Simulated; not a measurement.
# Hf2Cl6Ir2, PBE +U: a self-consistent calculation at fixed positions

Program: an electronic-structure code (development build), plane waves with its own PAW datasets. The cell is a known structure type with other elements put in, at an estimated volume. It was generated, and needn't be a real material.

## Input

Lengths are in Å, energies in eV and positions fractional. Keys for the starting density, mixing and convergence are left out.

```yaml
crystal:
  lattice:
    - [3.437725, 5.954314, 0.0]
    - [-3.437725, 5.954314, 0.0]
    - [0.0, 0.0, 5.731122]
  atoms:
    - { symbol: Hf, position: [0.3333, 0.3334, 0.75] }
    - { symbol: Hf, position: [0.6666, 0.6667, 0.25] }
    - { symbol: Cl, position: [0.15754, 0.15754, 0.25] }
    - { symbol: Cl, position: [0.84246, 0.31508, 0.75] }
    - { symbol: Cl, position: [0.68492, 0.15754, 0.25] }
    - { symbol: Cl, position: [0.84246, 0.84246, 0.75] }
    - { symbol: Cl, position: [0.15754, 0.68492, 0.25] }
    - { symbol: Cl, position: [0.31508, 0.84246, 0.75] }
    - { symbol: Ir, position: [0.0, 0.0, 0.0] }
    - { symbol: Ir, position: [0.0, 0.0, 0.5] }
kpoints:
  mp_grid: { grid: [3, 3, 3], shift: [0.0, 0.0, 0.5] }
magnetization:
  spin_polarized: true
scf:
  occupations: { method: gaussian, width: 0.0394 }
hamiltonian:
  pseudopotentials: { kind: paw }
  xc: pbe
  hubbard:
    projectors: all-electron-ortho-atomic
    sites:
      - { species: Ir, l: d, u_eff: 3.57 }
      - { species: Cl, l: p, u_eff: 0.0 }
    v: [{ species: [Ir, Cl], l: [d, p], v: 1.42, r_cut: 2.833 }]
basis:
  ecutwfc: 420
```

## Result

- Free energy: -61780.8985 eV per cell, -6178.0899 eV per atom (its zero depends on the PAW datasets)
- Energy extrapolated to zero smearing: -61780.8958 eV per cell
- Valence electrons: 128
- k-points at the start of the run: 8
- Spin: collinear
- Total spin moment of the cell: about 4.0 μB

Electrons near each atom are the smooth valence density's integral over a sphere (radii in Å: Hf 1.40, Cl 1.28, Ir 1.40). The spheres may overlap, only waves up to 11 Å⁻¹ are summed, and the values aren't ionic charges. The spin moments are the program's own, from other spheres that don't overlap.

| Atom | Electrons | Spin moment, μB |
|---|---|---|
| Hf 1 | 23.54 | 1.11 |
| Hf 2 | 23.54 | 1.11 |
| Cl 3 | 6.31 | 0.02 |
| Cl 4 | 6.31 | 0.02 |
| Cl 5 | 6.31 | 0.02 |
| Cl 6 | 6.31 | 0.02 |
| Cl 7 | 6.31 | 0.02 |
| Cl 8 | 6.31 | 0.02 |
| Ir 9 | 16.29 | 0.30 |
| Ir 10 | 16.29 | 0.30 |

Long-wave Fourier components of the smooth valence density, as its integral over the cell times exp(-iG·r), in electrons:

| h k l | d, Å | Re | Im |
|---|---|---|---|
| 0 1 0 | 5.954 | 14.5 | 0.01 |
| 1 0 0 | 5.954 | 14.5 | -0.01 |
| 1 1 0 | 5.954 | 14.5 | 0.00 |
| 0 1 1 | 4.129 | 28.0 | -0.01 |
| 0 1 -1 | 4.129 | -28.0 | 0.01 |
| 1 0 1 | 4.129 | 28.0 | 0.01 |
| 1 0 -1 | 4.129 | -28.0 | -0.01 |
| 1 1 1 | 4.129 | -28.0 | 0.00 |
| 1 1 -1 | 4.129 | 28.0 | 0.00 |
| 1 -1 0 | 3.438 | 51.8 | 0.02 |
| 1 2 0 | 3.438 | 51.8 | -0.01 |
| 2 1 0 | 3.438 | 51.8 | 0.01 |
| 0 2 0 | 2.977 | -7.49 | 0.01 |
| 2 0 0 | 2.977 | -7.49 | -0.01 |

This state isn't known to be the ground state.
